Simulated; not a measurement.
# O2HgPb2Rh2Si2Lu, r2SCAN: a self-consistent calculation at fixed positions

Program: an electronic-structure code (development build), plane waves with its own PAW datasets. The cell is a stack of two films. It was generated, and needn't be a real material.

## Input

Lengths are in Å, energies in eV and positions fractional. Keys for the starting density, mixing and convergence are left out.

```yaml
crystal:
  lattice:
    - [4.121673, -0.036962, -0.036164]
    - [-0.036962, 4.104098, -0.022918]
    - [-0.104779, -0.066401, 12.207522]
  atoms:
    - { symbol: O, position: [0.286996, 0.15754, 0.123478] }
    - { symbol: O, position: [0.249899, 0.186845, 0.421925] }
    - { symbol: Hg, position: [0.265749, 0.160752, 0.281431] }
    - { symbol: Pb, position: [0.774002, 0.670348, 0.454565] }
    - { symbol: Pb, position: [0.783039, 0.67928, 0.097295] }
    - { symbol: Rh, position: [0.311226, 0.265018, 0.736341] }
    - { symbol: Rh, position: [0.800215, 0.760565, 0.737532] }
    - { symbol: Si, position: [0.318063, 0.755632, 0.626927] }
    - { symbol: Si, position: [0.853164, 0.291244, 0.833914] }
    - { symbol: Lu, position: [0.312015, 0.791768, 0.940514] }
kpoints:
  mp_grid: { grid: [5, 5, 2], shift: [0.0, 0.5, 0.5] }
magnetization:
  spin_polarized: false
scf:
  occupations: { method: cold, width: 0.2266 }
  lower_state_search: "off"
hamiltonian:
  pseudopotentials: { kind: paw }
  xc: r2scan
basis:
  ecutwfc: 500
```

## Result

- Free energy: -67656.6729 eV per cell, -6765.6673 eV per atom (its zero depends on the PAW datasets)
- Energy extrapolated to zero smearing: -67656.6685 eV per cell
- Valence electrons: 127
- k-points at the start of the run: 25
- Spin: not polarised

Electrons near each atom are the smooth valence density's integral over a sphere (radii in Å: O 0.95, Hg 1.40, Pb 1.40, Rh 1.40, Si 1.40, Lu 1.40). The spheres may overlap, only waves up to 11 Å⁻¹ are summed, and the values aren't ionic charges.

| Atom | Electrons |
|---|---|
| O 1 | 5.60 |
| O 2 | 5.80 |
| Hg 3 | 19.44 |
| Pb 4 | 11.81 |
| Pb 5 | 12.01 |
| Rh 6 | 16.49 |
| Rh 7 | 16.50 |
| Si 8 | 3.47 |
| Si 9 | 3.82 |
| Lu 10 | 22.80 |

Long-wave Fourier components of the smooth valence density, as its integral over the cell times exp(-iG·r), in electrons:

| h k l | d, Å | Re | Im |
|---|---|---|---|
| 0 0 1 | 12.206 | 12.5 | 10.3 |
| 0 0 2 | 6.103 | -14.1 | 10.9 |
| 1 0 0 | 4.121 | -7.21 | -24.6 |
| 0 1 0 | 4.103 | 8.47 | 14.5 |
| 0 0 3 | 4.069 | 9.98 | -18.9 |
| 1 0 -1 | 3.925 | 0.39 | -9.77 |
| 0 1 -1 | 3.903 | 21.2 | 24.0 |
| 1 0 1 | 3.884 | -12.3 | -14.4 |
| 0 1 1 | 3.876 | -12.8 | 12.2 |
| 1 0 -2 | 3.443 | -18.9 | 9.85 |
| 0 1 -2 | 3.423 | -3.92 | 24.7 |
| 1 0 2 | 3.388 | 15.0 | 2.73 |
| 0 1 2 | 3.388 | -8.49 | 36.2 |
| 0 0 4 | 3.051 | 20.3 | 20.3 |

This state isn't known to be the ground state.
